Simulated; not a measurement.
# Yb4Rh4Al4, r2SCAN: a self-consistent calculation at fixed positions

Program: an electronic-structure code (development build), plane waves with its own PAW datasets. The cell is strained, with displaced atoms. It was generated, and needn't be a real material.

## Input

Lengths are in Å, energies in eV and positions fractional. Keys for the starting density, mixing and convergence are left out.

```yaml
crystal:
  lattice:
    - [6.791122, -0.122656, -0.262532]
    - [-0.074853, 4.260754, -0.000702]
    - [-0.306488, -0.001344, 7.668793]
  atoms:
    - { symbol: Yb, position: [0.027946, 0.247224, 0.67754] }
    - { symbol: Yb, position: [0.471162, 0.746208, 0.176768] }
    - { symbol: Yb, position: [0.531083, 0.241911, 0.833731] }
    - { symbol: Yb, position: [0.959832, 0.747279, 0.328416] }
    - { symbol: Rh, position: [0.262099, 0.24572, 0.374544] }
    - { symbol: Rh, position: [0.227502, 0.749514, 0.867119] }
    - { symbol: Rh, position: [0.769253, 0.241356, 0.122212] }
    - { symbol: Rh, position: [0.737636, 0.749745, 0.620564] }
    - { symbol: Al, position: [0.131167, 0.247559, 0.058091] }
    - { symbol: Al, position: [0.365917, 0.75175, 0.556573] }
    - { symbol: Al, position: [0.64357, 0.266426, 0.438974] }
    - { symbol: Al, position: [0.855784, 0.753705, 0.942773] }
kpoints:
  mp_grid: { grid: [3, 4, 3], shift: [0.0, 0.0, 0.5] }
magnetization:
  spin_polarized: false
scf:
  occupations: { method: gaussian, width: 0.072 }
  lower_state_search: standard
hamiltonian:
  pseudopotentials: { kind: paw }
  xc: r2scan
basis:
  ecutwfc: 500
```

## Result

- Free energy: -83055.8983 eV per cell, -6921.3249 eV per atom (its zero depends on the PAW datasets)
- Energy extrapolated to zero smearing: -83055.8855 eV per cell
- Valence electrons: 176
- k-points at the start of the run: 19
- Spin: not polarised

Electrons near each atom are the smooth valence density's integral over a sphere (radii in Å: Yb 1.40, Rh 1.40, Al 1.40). The spheres may overlap, only waves up to 11 Å⁻¹ are summed, and the values aren't ionic charges.

| Atom | Electrons |
|---|---|
| Yb 1 | 22.18 |
| Yb 2 | 22.14 |
| Yb 3 | 22.17 |
| Yb 4 | 22.18 |
| Rh 5 | 16.45 |
| Rh 6 | 16.44 |
| Rh 7 | 16.52 |
| Rh 8 | 16.50 |
| Al 9 | 2.26 |
| Al 10 | 2.25 |
| Al 11 | 2.27 |
| Al 12 | 2.27 |

Long-wave Fourier components of the smooth valence density, as its integral over the cell times exp(-iG·r), in electrons:

| h k l | d, Å | Re | Im |
|---|---|---|---|
| 0 0 1 | 7.651 | 0.12 | 0.00 |
| 1 0 0 | 6.772 | 1.43 | 2.20 |
| 1 0 -1 | 5.281 | -30.7 | -1.65 |
| 1 0 1 | 4.884 | -27.4 | 1.52 |
| 0 1 0 | 4.259 | 1.48 | 0.05 |
| 0 0 2 | 3.826 | -39.1 | 2.19 |
| 0 1 -1 | 3.725 | -27.3 | -3.61 |
| 0 1 1 | 3.717 | 28.6 | -1.50 |
| 1 -1 0 | 3.664 | 0.73 | 0.64 |
| 1 1 0 | 3.549 | -1.38 | 0.14 |
| 1 0 -2 | 3.449 | -35.3 | 2.57 |
| 2 0 0 | 3.386 | 17.7 | 1.49 |
| 1 -1 -1 | 3.358 | -38.3 | 2.96 |
| 1 1 -1 | 3.273 | 37.3 | 0.30 |

This state isn't known to be the ground state.
